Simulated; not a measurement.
# CsCl, r2SCAN with spin-orbit coupling: a self-consistent calculation at fixed positions

Program: an electronic-structure code (development build), plane waves with its own PAW datasets. The cell matches entry 9008789 of the Crystallography Open Database, at 0.971 times its volume per atom.

## Input

Lengths are in Å, energies in eV and positions fractional. Keys for the starting density, mixing and convergence are left out.

```yaml
crystal:
  lattice:
    - [4.082102, 0.0, 0.0]
    - [0.0, 4.082102, 0.0]
    - [0.0, 0.0, 4.082102]
  atoms:
    - { symbol: Cs, position: [0.0, 0.0, 0.0] }
    - { symbol: Cl, position: [0.5, 0.5, 0.5] }
kpoints:
  mp_grid: { grid: [5, 5, 5], shift: [0.0, 0.0, 0.0] }
magnetization:
  noncollinear: true
  spin_orbit: true
scf:
  occupations: { method: fermi_dirac, width: 0.0941 }
hamiltonian:
  pseudopotentials: { kind: paw_fr }
  xc: r2scan
basis:
  ecutwfc: 500
```

## Result

- Free energy: -6760.7379 eV per cell, -3380.3690 eV per atom (its zero depends on the PAW datasets)
- Energy extrapolated to zero smearing: -6760.7379 eV per cell
- Valence electrons: 16
- k-points at the start of the run: 10
- Spin: spinor wavefunctions, with every site's spin moment under 0.01 μB

Electrons near each atom are the smooth valence density's integral over a sphere (radii in Å: Cs 1.40, Cl 1.28). The spheres may overlap, only waves up to 11 Å⁻¹ are summed, and the values aren't ionic charges.

| Atom | Electrons |
|---|---|
| Cs 1 | 6.69 |
| Cl 2 | 6.23 |

Long-wave Fourier components of the smooth valence density, as its integral over the cell times exp(-iG·r), in electrons:

| h k l | d, Å | Re | Im |
|---|---|---|---|
| 0 0 1 | 4.082 | -0.23 | 0.00 |
| 0 1 0 | 4.082 | -0.23 | 0.00 |
| 1 0 0 | 4.082 | -0.23 | 0.00 |
| 0 1 1 | 2.886 | 6.10 | 0.00 |
| 0 1 -1 | 2.886 | 6.10 | 0.00 |
| 1 0 1 | 2.886 | 6.10 | 0.00 |
| 1 0 -1 | 2.886 | 6.10 | 0.00 |
| 1 1 0 | 2.886 | 6.10 | 0.00 |
| 1 -1 0 | 2.886 | 6.10 | 0.00 |
| 1 1 1 | 2.357 | -0.67 | 0.00 |
| 1 1 -1 | 2.357 | -0.67 | 0.00 |
| 1 -1 1 | 2.357 | -0.67 | 0.00 |
| 1 -1 -1 | 2.357 | -0.67 | 0.00 |
| 0 0 2 | 2.041 | 2.14 | 0.00 |

This state isn't known to be the ground state.
